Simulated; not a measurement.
# S8Sc3Cu4, r2SCAN: a self-consistent calculation at fixed positions

Program: an electronic-structure code (development build), plane waves with its own PAW datasets. The cell is a crystal's, with a point defect. It was generated, and needn't be a real material.

## Input

Lengths are in Å, energies in eV and positions fractional. Keys for the starting density, mixing and convergence are left out.

```yaml
crystal:
  lattice:
    - [13.096438, -0.181008, -0.001486]
    - [-0.053824, 3.556039, 0.007915]
    - [-0.000705, 0.012633, 5.919241]
  atoms:
    - { symbol: S, position: [0.45676, 0.256435, 0.741038] }
    - { symbol: S, position: [0.040255, 0.771171, 0.223451] }
    - { symbol: S, position: [0.968695, 0.226211, 0.725483] }
    - { symbol: S, position: [0.539405, 0.763594, 0.22855] }
    - { symbol: S, position: [0.28826, 0.252639, 0.256377] }
    - { symbol: S, position: [0.210549, 0.751127, 0.731675] }
    - { symbol: S, position: [0.794196, 0.219363, 0.286561] }
    - { symbol: S, position: [0.693623, 0.774297, 0.789533] }
    - { symbol: Sc, position: [0.369233, 0.736258, 0.989273] }
    - { symbol: Sc, position: [0.621584, 0.244773, 0.010338] }
    - { symbol: Sc, position: [0.860507, 0.693872, 0.51131] }
    - { symbol: Cu, position: [0.437386, 0.281082, 0.421313] }
    - { symbol: Cu, position: [0.05294, 0.79701, 0.914309] }
    - { symbol: Cu, position: [0.947723, 0.283081, 0.116044] }
    - { symbol: Cu, position: [0.560816, 0.736264, 0.639057] }
kpoints:
  mp_grid: { grid: [2, 5, 3], shift: [0.0, 0.5, 0.0] }
magnetization:
  spin_polarized: false
scf:
  occupations: { method: fermi_dirac }
  lower_state_search: "off"
hamiltonian:
  pseudopotentials: { kind: paw }
  xc: r2scan
basis:
  ecutwfc: 500
```

## Result

- Free energy: -40206.0626 eV per cell, -2680.4042 eV per atom (its zero depends on the PAW datasets)
- Energy extrapolated to zero smearing: -40205.9202 eV per cell
- Valence electrons: 157
- k-points at the start of the run: 16
- Spin: not polarised

Electrons near each atom are the smooth valence density's integral over a sphere (radii in Å: S 1.32, Sc 1.40, Cu 1.40). The spheres may overlap, only waves up to 11 Å⁻¹ are summed, and the values aren't ionic charges.

| Atom | Electrons |
|---|---|
| S 1 | 6.00 |
| S 2 | 5.90 |
| S 3 | 5.51 |
| S 4 | 5.61 |
| S 5 | 5.33 |
| S 6 | 5.07 |
| S 7 | 5.56 |
| S 8 | 5.85 |
| Sc 9 | 9.58 |
| Sc 10 | 9.82 |
| Sc 11 | 9.64 |
| Cu 12 | 19.25 |
| Cu 13 | 19.40 |
| Cu 14 | 18.99 |
| Cu 15 | 19.22 |

Long-wave Fourier components of the smooth valence density, as its integral over the cell times exp(-iG·r), in electrons:

| h k l | d, Å | Re | Im |
|---|---|---|---|
| 1 0 0 | 13.092 | -7.57 | 6.66 |
| 2 0 0 | 6.546 | 52.0 | 8.37 |
| 0 0 1 | 5.919 | 10.3 | 3.05 |
| 1 0 -1 | 5.394 | 32.1 | 1.93 |
| 1 0 1 | 5.393 | 30.6 | -12.8 |
| 2 0 -1 | 4.391 | -20.6 | -16.1 |
| 2 0 1 | 4.390 | 30.8 | -12.0 |
| 3 0 0 | 4.364 | 10.6 | 5.31 |
| 0 1 0 | 3.555 | -3.66 | 6.44 |
| 3 0 -1 | 3.513 | 42.3 | 1.54 |
| 3 0 1 | 3.512 | 38.4 | -3.36 |
| 1 -1 0 | 3.456 | 1.88 | -5.14 |
| 1 1 0 | 3.406 | 7.40 | 1.38 |
| 4 0 0 | 3.273 | 0.21 | -3.98 |

This state isn't known to be the ground state.
